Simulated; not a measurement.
# Ba2Ti2O6, r2SCAN: a self-consistent calculation at fixed positions

Program: an electronic-structure code (development build), plane waves with its own PAW datasets. The cell matches entry 1507757 of the Crystallography Open Database, at 0.997 times its volume per atom.

## Input

Lengths are in Å, energies in eV and positions fractional. Keys for the starting density, mixing and convergence are left out.

```yaml
crystal:
  lattice:
    - [8.00745046, 0.0, 0.0]
    - [0.0, 4.00372523, 0.0]
    - [0.0, 0.0, 4.00372523]
  atoms:
    - { symbol: Ba, position: [0.25, 0.5, 0.5] }
    - { symbol: Ba, position: [0.75, 0.5, 0.5] }
    - { symbol: Ti, position: [0.0, 0.0, 0.0] }
    - { symbol: Ti, position: [0.5, 0.0, 0.0] }
    - { symbol: O, position: [0.25, 0.0, 0.0] }
    - { symbol: O, position: [0.75, 0.0, 0.0] }
    - { symbol: O, position: [0.0, 0.5, 0.0] }
    - { symbol: O, position: [0.5, 0.5, 0.0] }
    - { symbol: O, position: [0.0, 0.0, 0.5] }
    - { symbol: O, position: [0.5, 0.0, 0.5] }
kpoints:
  mp_grid: { grid: [3, 5, 5], shift: [0.5, 0.5, 0.5] }
magnetization:
  spin_polarized: true
scf:
  occupations: { method: fermi_dirac, width: 0.116 }
hamiltonian:
  pseudopotentials: { kind: paw }
  xc: r2scan
basis:
  ecutwfc: 500
```

## Result

- Free energy: -20367.5878 eV per cell, -2036.7588 eV per atom (its zero depends on the PAW datasets)
- Energy extrapolated to zero smearing: -20367.5877 eV per cell
- Valence electrons: 80
- k-points at the start of the run: 12
- Spin: collinear, with every site's spin moment under 0.01 μB

Electrons near each atom are the smooth valence density's integral over a sphere (radii in Å: Ba 1.40, Ti 1.40, O 0.95). The spheres may overlap, only waves up to 11 Å⁻¹ are summed, and the values aren't ionic charges.

| Atom | Electrons |
|---|---|
| Ba 1 | 7.44 |
| Ba 2 | 7.44 |
| Ti 3 | 11.61 |
| Ti 4 | 11.61 |
| O 5 | 5.74 |
| O 6 | 5.74 |
| O 7 | 5.74 |
| O 8 | 5.74 |
| O 9 | 5.74 |
| O 10 | 5.74 |

Long-wave Fourier components of the smooth valence density, as its integral over the cell times exp(-iG·r), in electrons:

| h k l | d, Å | Re | Im |
|---|---|---|---|
| 0 0 1 | 4.004 | 17.0 | 0.00 |
| 0 1 0 | 4.004 | 17.0 | 0.00 |
| 2 0 0 | 4.004 | 17.0 | 0.00 |
| 0 1 1 | 2.831 | 10.9 | 0.00 |
| 0 1 -1 | 2.831 | 10.9 | 0.00 |
| 2 0 1 | 2.831 | 10.9 | 0.00 |
| 2 0 -1 | 2.831 | 10.9 | 0.00 |
| 2 1 0 | 2.831 | 10.9 | 0.00 |
| 2 -1 0 | 2.831 | 10.9 | 0.00 |
| 2 1 1 | 2.312 | -14.2 | 0.00 |
| 2 1 -1 | 2.312 | -14.2 | 0.00 |
| 2 -1 1 | 2.312 | -14.2 | 0.00 |
| 2 -1 -1 | 2.312 | -14.2 | 0.00 |
| 0 0 2 | 2.002 | 29.7 | 0.00 |

This state isn't known to be the ground state.
